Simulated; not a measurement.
# TmGa3, PBE: a self-consistent calculation at fixed positions

Program: an electronic-structure code (development build), plane waves with its own PAW datasets. The cell is a slab in vacuum. It was generated, and needn't be a real material.

## Input

Lengths are in Å, energies in eV and positions fractional. Keys for the starting density, mixing and convergence are left out.

```yaml
crystal:
  lattice:
    - [4.243631, 0.0, 0.0]
    - [0.065412, 4.178231, 0.0]
    - [0.0, 0.0, 15.073148]
  atoms:
    - { symbol: Tm, position: [0.999055, 0.994384, 0.068144] }
    - { symbol: Ga, position: [0.074607, 0.544906, 0.21893] }
    - { symbol: Ga, position: [0.526599, 0.039122, 0.228188] }
    - { symbol: Ga, position: [0.500759, 0.519409, 0.084979] }
kpoints:
  mp_grid: { grid: [4, 4, 1], shift: [0.5, 0.0, 0.0] }
magnetization:
  spin_polarized: false
scf:
  occupations: { method: fermi_dirac }
  lower_state_search: "off"
hamiltonian:
  pseudopotentials: { kind: paw }
  xc: pbe
basis:
  ecutwfc: 420
```

## Result

- Free energy: -24260.0345 eV per cell, -6065.0086 eV per atom (its zero depends on the PAW datasets)
- Energy extrapolated to zero smearing: -24259.8150 eV per cell
- Valence electrons: 62
- k-points at the start of the run: 8
- Spin: not polarised

Electrons near each atom are the smooth valence density's integral over a sphere (radii in Å: Tm 1.40, Ga 1.40). The spheres may overlap, only waves up to 11 Å⁻¹ are summed, and the values aren't ionic charges.

| Atom | Electrons |
|---|---|
| Tm 1 | 20.90 |
| Ga 2 | 11.83 |
| Ga 3 | 11.75 |
| Ga 4 | 12.00 |

Long-wave Fourier components of the smooth valence density, as its integral over the cell times exp(-iG·r), in electrons:

| h k l | d, Å | Re | Im |
|---|---|---|---|
| 0 0 1 | 15.073 | 35.7 | -41.0 |
| 0 0 2 | 7.537 | -3.05 | -34.6 |
| 0 0 3 | 5.024 | -5.52 | -10.6 |
| 1 0 0 | 4.243 | 6.75 | -2.86 |
| 0 1 0 | 4.178 | 7.88 | 2.33 |
| 1 0 1 | 4.084 | 5.01 | -1.75 |
| 1 0 -1 | 4.084 | 10.7 | 0.70 |
| 0 1 1 | 4.026 | 8.13 | -0.60 |
| 0 1 -1 | 4.026 | 5.63 | 4.44 |
| 0 0 4 | 3.768 | 7.70 | -13.8 |
| 1 0 2 | 3.697 | 6.60 | -2.53 |
| 1 0 -2 | 3.697 | 8.89 | 7.90 |
| 0 1 2 | 3.654 | 7.98 | -2.69 |
| 0 1 -2 | 3.654 | 4.05 | 4.25 |

This state isn't known to be the ground state.
